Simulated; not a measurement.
# Hf2, HSE06 with spin-orbit coupling: a self-consistent calculation at fixed positions

Program: an electronic-structure code (development build), plane waves with its own PAW datasets. The cell is a known structure type with other elements put in, then strained and with its atoms displaced. It was generated, and needn't be a real material.

## Input

Lengths are in Å, energies in eV and positions fractional. Keys for the starting density, mixing and convergence are left out.

```yaml
crystal:
  lattice:
    - [3.277631, 0.003417, -0.006432]
    - [-1.635856, 2.830054, 2.6e-05]
    - [-0.01021, -0.005847, 5.185446]
  atoms:
    - { symbol: Hf, position: [0.304558, 0.742378, 0.321789] }
    - { symbol: Hf, position: [0.709017, 0.344854, 0.705664] }
kpoints:
  mp_grid: { grid: [4, 4, 2], shift: [0, 0, 0] }
magnetization:
  noncollinear: true
  spin_orbit: true
scf:
  occupations: { method: fermi_dirac }
hamiltonian:
  pseudopotentials: { kind: paw_fr }
  xc: hse06
basis:
  ecutwfc: 420
```

## Result

The hybrid ran on the mesh above. Its free energy and density were then corrected to a 6×6×4 mesh, by adding the change that a PBE run showed between the two meshes.

- Free energy: -31445.8882 eV per cell, -15722.9441 eV per atom (its zero depends on the PAW datasets)
- Valence electrons: 52
- k-points at the start of the run: 20
- Spin: spinor wavefunctions, with every site's spin moment under 0.01 μB

Electrons near each atom are the smooth valence density's integral over a sphere (radii in Å: Hf 1.40). The spheres may overlap, only waves up to 11 Å⁻¹ are summed, and the values aren't ionic charges.

| Atom | Electrons |
|---|---|
| Hf 1 | 24.09 |
| Hf 2 | 24.08 |

Long-wave Fourier components of the smooth valence density, as its integral over the cell times exp(-iG·r), in electrons:

| h k l | d, Å | Re | Im |
|---|---|---|---|
| 0 0 1 | 5.185 | -16.0 | 1.38 |
| 1 0 0 | 2.839 | -9.90 | 0.42 |
| 1 -1 0 | 2.834 | -26.4 | -6.22 |
| 0 1 0 | 2.832 | -10.2 | 2.87 |
| 0 0 2 | 2.593 | -22.7 | 3.96 |
| 1 0 -1 | 2.495 | 30.1 | 1.31 |
| 1 -1 -1 | 2.489 | -7.17 | -2.36 |
| 0 1 -1 | 2.488 | -22.7 | 4.32 |
| 1 0 1 | 2.486 | -23.3 | 3.02 |
| 1 -1 1 | 2.485 | 24.8 | 3.63 |
| 0 1 1 | 2.483 | 28.1 | -10.6 |
| 1 0 -2 | 1.919 | -9.32 | -1.22 |
| 1 -1 -2 | 1.915 | 21.1 | 9.02 |
| 0 1 -2 | 1.914 | 19.9 | -2.02 |

This state isn't known to be the ground state.
